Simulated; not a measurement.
# Sn2Li2Pd4, PBE: a self-consistent calculation at fixed positions

Program: an electronic-structure code (development build), plane waves with its own PAW datasets. The cell is strained, with displaced atoms. It was generated, and needn't be a real material.

## Input

Lengths are in Å, energies in eV and positions fractional. Keys for the starting density, mixing and convergence are left out.

```yaml
crystal:
  lattice:
    - [-3.035155, -0.003394, 3.064234]
    - [3.08431, -0.014299, 3.113389]
    - [-0.010905, 5.955354, -0.017694]
  atoms:
    - { symbol: Sn, position: [0.990543, 0.996191, 0.005195] }
    - { symbol: Sn, position: [0.501103, 0.512681, 0.502427] }
    - { symbol: Li, position: [0.991851, 0.021826, 0.480011] }
    - { symbol: Li, position: [0.500887, 0.504593, 0.99882] }
    - { symbol: Pd, position: [0.010711, 0.507589, 0.278577] }
    - { symbol: Pd, position: [0.502938, 0.994325, 0.755106] }
    - { symbol: Pd, position: [0.023086, 0.51975, 0.742649] }
    - { symbol: Pd, position: [0.48703, 0.977054, 0.266192] }
kpoints:
  mp_grid: { grid: [4, 4, 3], shift: [0.5, 0.0, 0.5] }
magnetization:
  spin_polarized: false
scf:
  occupations: { method: fermi_dirac }
  lower_state_search: "off"
hamiltonian:
  pseudopotentials: { kind: paw }
  xc: pbe
basis:
  ecutwfc: 420
```

## Result

- Free energy: -40353.0188 eV per cell, -5044.1274 eV per atom (its zero depends on the PAW datasets)
- Energy extrapolated to zero smearing: -40352.9649 eV per cell
- Valence electrons: 106
- k-points at the start of the run: 24
- Spin: not polarised

Electrons near each atom are the smooth valence density's integral over a sphere (radii in Å: Sn 1.40, Li 1.40, Pd 1.40). The spheres may overlap, only waves up to 11 Å⁻¹ are summed, and the values aren't ionic charges.

| Atom | Electrons |
|---|---|
| Sn 1 | 12.57 |
| Sn 2 | 12.78 |
| Li 3 | 3.38 |
| Li 4 | 3.17 |
| Pd 5 | 17.59 |
| Pd 6 | 17.53 |
| Pd 7 | 17.55 |
| Pd 8 | 17.58 |

Long-wave Fourier components of the smooth valence density, as its integral over the cell times exp(-iG·r), in electrons:

| h k l | d, Å | Re | Im |
|---|---|---|---|
| 0 0 1 | 5.955 | -4.71 | -0.20 |
| 0 1 0 | 4.382 | -0.01 | 5.96 |
| 1 0 0 | 4.313 | -0.14 | -3.15 |
| 0 1 -1 | 3.541 | 16.0 | 0.12 |
| 0 1 1 | 3.518 | 16.7 | -1.17 |
| 1 0 -1 | 3.496 | 12.4 | 1.48 |
| 1 0 1 | 3.490 | 11.9 | 0.01 |
| 1 1 0 | 3.088 | -26.4 | 1.41 |
| 1 -1 0 | 3.059 | -27.0 | 3.21 |
| 0 0 2 | 2.978 | -25.4 | 5.86 |
| 1 1 -1 | 2.748 | 7.03 | 1.76 |
| 1 1 1 | 2.735 | -0.75 | 0.74 |
| 1 -1 1 | 2.725 | 3.32 | -1.22 |
| 1 -1 -1 | 2.717 | 3.09 | -0.11 |

This state isn't known to be the ground state.
